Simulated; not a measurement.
# BPd3Nd, PBE: a self-consistent calculation at fixed positions

Program: an electronic-structure code (development build), plane waves with its own PAW datasets. The cell matches entry 1511260 of the Crystallography Open Database, at 1.019 times its volume per atom.

## Input

Lengths are in Å, energies in eV and positions fractional. Keys for the starting density, mixing and convergence are left out.

```yaml
crystal:
  lattice:
    - [4.21306134, 0.0, 0.0]
    - [0.0, 4.21306134, 0.0]
    - [0.0, 0.0, 4.21306134]
  atoms:
    - { symbol: B, position: [0.5, 0.5, 0.5], spin: 0.0 }
    - { symbol: Pd, position: [0.0, 0.5, 0.5], spin: 1.0 }
    - { symbol: Pd, position: [0.5, 0.0, 0.5], spin: -1.0 }
    - { symbol: Pd, position: [0.5, 0.5, 0.0], spin: 1.0 }
    - { symbol: Nd, position: [0.0, 0.0, 0.0], spin: -3.0 }
kpoints:
  mp_grid: { grid: [4, 4, 4], shift: [0.5, 0.5, 0.5] }
magnetization:
  spin_polarized: true
scf:
  occupations: { method: cold, width: 0.0402 }
hamiltonian:
  pseudopotentials: { kind: paw }
  xc: pbe
basis:
  ecutwfc: 420
```

## Result

- Free energy: -28407.5812 eV per cell, -5681.5162 eV per atom (its zero depends on the PAW datasets)
- Energy extrapolated to zero smearing: -28407.5811 eV per cell
- Valence electrons: 71
- k-points at the start of the run: 32 (the crystal's symmetry wasn't imposed)
- Spin: collinear
- Total spin moment of the cell: about -3.7 μB

Electrons near each atom are the smooth valence density's integral over a sphere (radii in Å: B 1.15, Pd 1.40, Nd 1.40). The spheres may overlap, only waves up to 11 Å⁻¹ are summed, and the values aren't ionic charges. The spin moments are the program's own, from other spheres that don't overlap.

| Atom | Electrons | Spin moment, μB |
|---|---|---|
| B 1 | 3.29 | -0.06 |
| Pd 2 | 17.61 | -0.05 |
| Pd 3 | 17.61 | -0.05 |
| Pd 4 | 17.61 | -0.05 |
| Nd 5 | 11.69 | -3.25 |

Long-wave Fourier components of the smooth valence density, as its integral over the cell times exp(-iG·r), in electrons:

| h k l | d, Å | Re | Im |
|---|---|---|---|
| 0 0 1 | 4.213 | -7.09 | 0.00 |
| 0 1 0 | 4.213 | -7.09 | 0.00 |
| 1 0 0 | 4.213 | -7.09 | 0.00 |
| 0 1 1 | 2.979 | -3.74 | 0.00 |
| 0 1 -1 | 2.979 | -3.73 | 0.00 |
| 1 0 1 | 2.979 | -3.73 | 0.00 |
| 1 0 -1 | 2.979 | -3.74 | 0.00 |
| 1 1 0 | 2.979 | -3.74 | 0.00 |
| 1 -1 0 | 2.979 | -3.73 | 0.00 |
| 1 1 1 | 2.432 | 32.5 | 0.00 |
| 1 1 -1 | 2.432 | 32.5 | 0.00 |
| 1 -1 1 | 2.432 | 32.5 | 0.00 |
| 1 -1 -1 | 2.432 | 32.5 | 0.00 |
| 0 0 2 | 2.107 | 28.0 | 0.00 |

This state isn't known to be the ground state. An open f shell has many self-consistent states, and a run often ends in a higher one.
